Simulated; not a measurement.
# Co2Rb2Se4, PBE: a self-consistent calculation at fixed positions

Program: an electronic-structure code (development build), plane waves with its own PAW datasets. The cell is disordered. It was generated, and needn't be a real material.

## Input

Lengths are in Å, energies in eV and positions fractional. Keys for the starting density, mixing and convergence are left out.

```yaml
crystal:
  lattice:
    - [6.746525, 0.837387, -0.856617]
    - [0.15833, 6.576999, 1.129019]
    - [-0.191838, -2.02962, 5.548909]
  atoms:
    - { symbol: Co, position: [0.225371, 0.784356, 0.786183] }
    - { symbol: Co, position: [0.594311, 0.972119, 0.713692] }
    - { symbol: Rb, position: [0.518923, 0.267869, 0.262119] }
    - { symbol: Rb, position: [0.933037, 0.779469, 0.203166] }
    - { symbol: Se, position: [0.439232, 0.777913, 0.259963] }
    - { symbol: Se, position: [0.570836, 0.51672, 0.824866] }
    - { symbol: Se, position: [0.95881, 0.12619, 0.712119] }
    - { symbol: Se, position: [0.912613, 0.525722, 0.644107] }
kpoints:
  mp_grid: { grid: [3, 3, 3], shift: [0.5, 0.0, 0.0] }
magnetization:
  spin_polarized: false
scf:
  occupations: { method: fermi_dirac }
  lower_state_search: "off"
hamiltonian:
  pseudopotentials: { kind: paw }
  xc: pbe
basis:
  ecutwfc: 420
```

## Result

- Free energy: -38660.7637 eV per cell, -4832.5955 eV per atom (its zero depends on the PAW datasets)
- Energy extrapolated to zero smearing: -38660.4853 eV per cell
- Valence electrons: 116
- k-points at the start of the run: 14
- Spin: not polarised

Electrons near each atom are the smooth valence density's integral over a sphere (radii in Å: Co 1.39, Rb 1.40, Se 1.40). The spheres may overlap, only waves up to 11 Å⁻¹ are summed, and the values aren't ionic charges.

| Atom | Electrons |
|---|---|
| Co 1 | 15.92 |
| Co 2 | 15.86 |
| Rb 3 | 7.45 |
| Rb 4 | 7.47 |
| Se 5 | 14.77 |
| Se 6 | 14.73 |
| Se 7 | 14.76 |
| Se 8 | 14.73 |

Long-wave Fourier components of the smooth valence density, as its integral over the cell times exp(-iG·r), in electrons:

| h k l | d, Å | Re | Im |
|---|---|---|---|
| 1 0 0 | 6.697 | -11.5 | 9.32 |
| 0 1 0 | 6.538 | 3.36 | 26.0 |
| 0 0 1 | 5.727 | -5.14 | 39.9 |
| 1 1 0 | 4.908 | 14.8 | -15.0 |
| 1 0 -1 | 4.781 | 0.24 | -21.2 |
| 0 1 -1 | 4.699 | -5.29 | 4.29 |
| 1 -1 0 | 4.479 | -18.6 | 3.49 |
| 1 1 -1 | 4.288 | 5.48 | -7.86 |
| 1 0 1 | 4.022 | -18.0 | 7.00 |
| 0 1 1 | 4.000 | 0.03 | 6.77 |
| 1 -1 -1 | 3.538 | 13.5 | 5.21 |
| 1 -1 1 | 3.518 | 6.16 | -13.5 |
| 2 0 0 | 3.349 | 31.2 | 1.27 |
| 1 1 1 | 3.340 | 21.4 | 10.3 |

This state isn't known to be the ground state.
